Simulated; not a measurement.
# Hf4Ga4Pd4, PBE: a self-consistent calculation at fixed positions

Program: an electronic-structure code (development build), plane waves with its own PAW datasets. The cell is a known structure type with other elements put in, then strained and with its atoms displaced. It was generated, and needn't be a real material.

## Input

Lengths are in Å, energies in eV and positions fractional. Keys for the starting density, mixing and convergence are left out.

```yaml
crystal:
  lattice:
    - [6.904862, -0.00384, 0.039674]
    - [-0.002264, 4.049898, 0.016601]
    - [0.045682, 0.032417, 7.921311]
  atoms:
    - { symbol: Hf, position: [0.033781, 0.181475, 0.177094] }
    - { symbol: Hf, position: [0.493933, 0.811817, 0.732119] }
    - { symbol: Hf, position: [0.522768, 0.179625, 0.331772] }
    - { symbol: Hf, position: [0.971927, 0.789565, 0.809218] }
    - { symbol: Ga, position: [0.793664, 0.258363, 0.647109] }
    - { symbol: Ga, position: [0.738005, 0.781324, 0.124606] }
    - { symbol: Ga, position: [0.294208, 0.189493, 0.887752] }
    - { symbol: Ga, position: [0.217641, 0.797735, 0.361451] }
    - { symbol: Pd, position: [0.190158, 0.291257, 0.565889] }
    - { symbol: Pd, position: [0.380833, 0.747518, 0.056178] }
    - { symbol: Pd, position: [0.687218, 0.257128, 0.937796] }
    - { symbol: Pd, position: [0.860253, 0.744952, 0.439966] }
kpoints:
  mp_grid: { grid: [3, 5, 3], shift: [0.5, 0.5, 0.5] }
magnetization:
  spin_polarized: false
scf:
  occupations: { method: fermi_dirac }
  lower_state_search: "off"
hamiltonian:
  pseudopotentials: { kind: paw }
  xc: pbe
basis:
  ecutwfc: 420
```

## Result

- Free energy: -105913.4505 eV per cell, -8826.1209 eV per atom (its zero depends on the PAW datasets)
- Energy extrapolated to zero smearing: -105913.2868 eV per cell
- Valence electrons: 228
- k-points at the start of the run: 23
- Spin: not polarised

Electrons near each atom are the smooth valence density's integral over a sphere (radii in Å: Hf 1.40, Ga 1.40, Pd 1.40). The spheres may overlap, only waves up to 11 Å⁻¹ are summed, and the values aren't ionic charges.

| Atom | Electrons |
|---|---|
| Hf 1 | 23.89 |
| Hf 2 | 23.95 |
| Hf 3 | 23.76 |
| Hf 4 | 23.83 |
| Ga 5 | 12.41 |
| Ga 6 | 12.42 |
| Ga 7 | 12.56 |
| Ga 8 | 12.42 |
| Pd 9 | 17.29 |
| Pd 10 | 17.50 |
| Pd 11 | 17.53 |
| Pd 12 | 17.33 |

Long-wave Fourier components of the smooth valence density, as its integral over the cell times exp(-iG·r), in electrons:

| h k l | d, Å | Re | Im |
|---|---|---|---|
| 0 0 1 | 7.921 | 7.92 | 4.71 |
| 1 0 0 | 6.904 | -0.95 | 3.21 |
| 1 0 1 | 5.235 | -11.1 | 1.13 |
| 1 0 -1 | 5.175 | -0.47 | 6.07 |
| 0 1 0 | 4.050 | 33.7 | 2.28 |
| 0 0 2 | 3.960 | -20.1 | 10.6 |
| 0 1 1 | 3.618 | -12.4 | -0.80 |
| 0 1 -1 | 3.594 | 24.0 | 10.7 |
| 1 -1 0 | 3.495 | -0.29 | -3.38 |
| 1 1 0 | 3.491 | -9.09 | -1.74 |
| 1 0 2 | 3.453 | 0.30 | -13.8 |
| 2 0 0 | 3.452 | 16.5 | 7.46 |
| 1 0 -2 | 3.418 | 0.02 | 9.27 |
| 1 1 1 | 3.210 | 20.2 | -18.7 |

This state isn't known to be the ground state.
